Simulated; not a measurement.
# B2LuOs2, ωPBEh: a self-consistent calculation at fixed positions

Program: an electronic-structure code (development build), plane waves with its own PAW datasets. The cell is a known structure type with other elements put in, at an estimated volume. It was generated, and needn't be a real material.

## Input

Lengths are in Å, energies in eV and positions fractional. Keys for the starting density, mixing and convergence are left out.

```yaml
crystal:
  lattice:
    - [0.0, 3.777543, 0.0]
    - [3.777543, 0.0, 0.0]
    - [1.888772, 1.888772, -4.389146]
  atoms:
    - { symbol: B, position: [0.75, 0.25, 0.5] }
    - { symbol: B, position: [0.25, 0.75, 0.5] }
    - { symbol: Lu, position: [0.0, 0.0, 0.0] }
    - { symbol: Os, position: [0.375, 0.375, 0.25] }
    - { symbol: Os, position: [0.625, 0.625, 0.75] }
kpoints:
  mp_grid: { grid: [3, 3, 3], shift: [0, 0, 0] }
magnetization:
  spin_polarized: false
scf:
  occupations: { method: fermi_dirac }
hamiltonian:
  pseudopotentials: { kind: paw }
  xc: wpbeh
basis:
  ecutwfc: 420
```

## Result

The hybrid ran on the mesh above. Its free energy and density were then corrected to a 5×5×4 mesh, by adding the change that a PBE run showed between the two meshes.

- Free energy: -37785.1869 eV per cell, -7557.0374 eV per atom (its zero depends on the PAW datasets)
- Valence electrons: 63
- k-points at the start of the run: 6
- Spin: not polarised

Electrons near each atom are the smooth valence density's integral over a sphere (radii in Å: B 1.15, Lu 1.40, Os 1.40). The spheres may overlap, only waves up to 11 Å⁻¹ are summed, and the values aren't ionic charges.

| Atom | Electrons |
|---|---|
| B 1 | 3.08 |
| B 2 | 3.08 |
| Lu 3 | 23.15 |
| Os 4 | 15.68 |
| Os 5 | 15.68 |

Long-wave Fourier components of the smooth valence density, as its integral over the cell times exp(-iG·r), in electrons:

| h k l | d, Å | Re | Im |
|---|---|---|---|
| 0 0 1 | 4.389 | 16.4 | 0.00 |
| 0 1 0 | 3.470 | 3.87 | 0.00 |
| 0 1 1 | 3.470 | 3.87 | 0.00 |
| 1 0 0 | 3.470 | 3.87 | 0.00 |
| 1 0 1 | 3.470 | 3.87 | 0.00 |
| 1 1 1 | 2.671 | 29.6 | 0.00 |
| 1 -1 0 | 2.671 | 29.6 | 0.00 |
| 0 1 2 | 2.313 | 23.6 | 0.00 |
| 0 1 -1 | 2.313 | 23.6 | 0.00 |
| 1 0 2 | 2.313 | 23.6 | 0.00 |
| 1 0 -1 | 2.313 | 23.6 | 0.00 |
| 1 1 0 | 2.282 | 15.8 | 0.00 |
| 1 1 2 | 2.282 | 15.8 | 0.00 |
| 1 -1 1 | 2.282 | 15.8 | 0.00 |

This state isn't known to be the ground state.
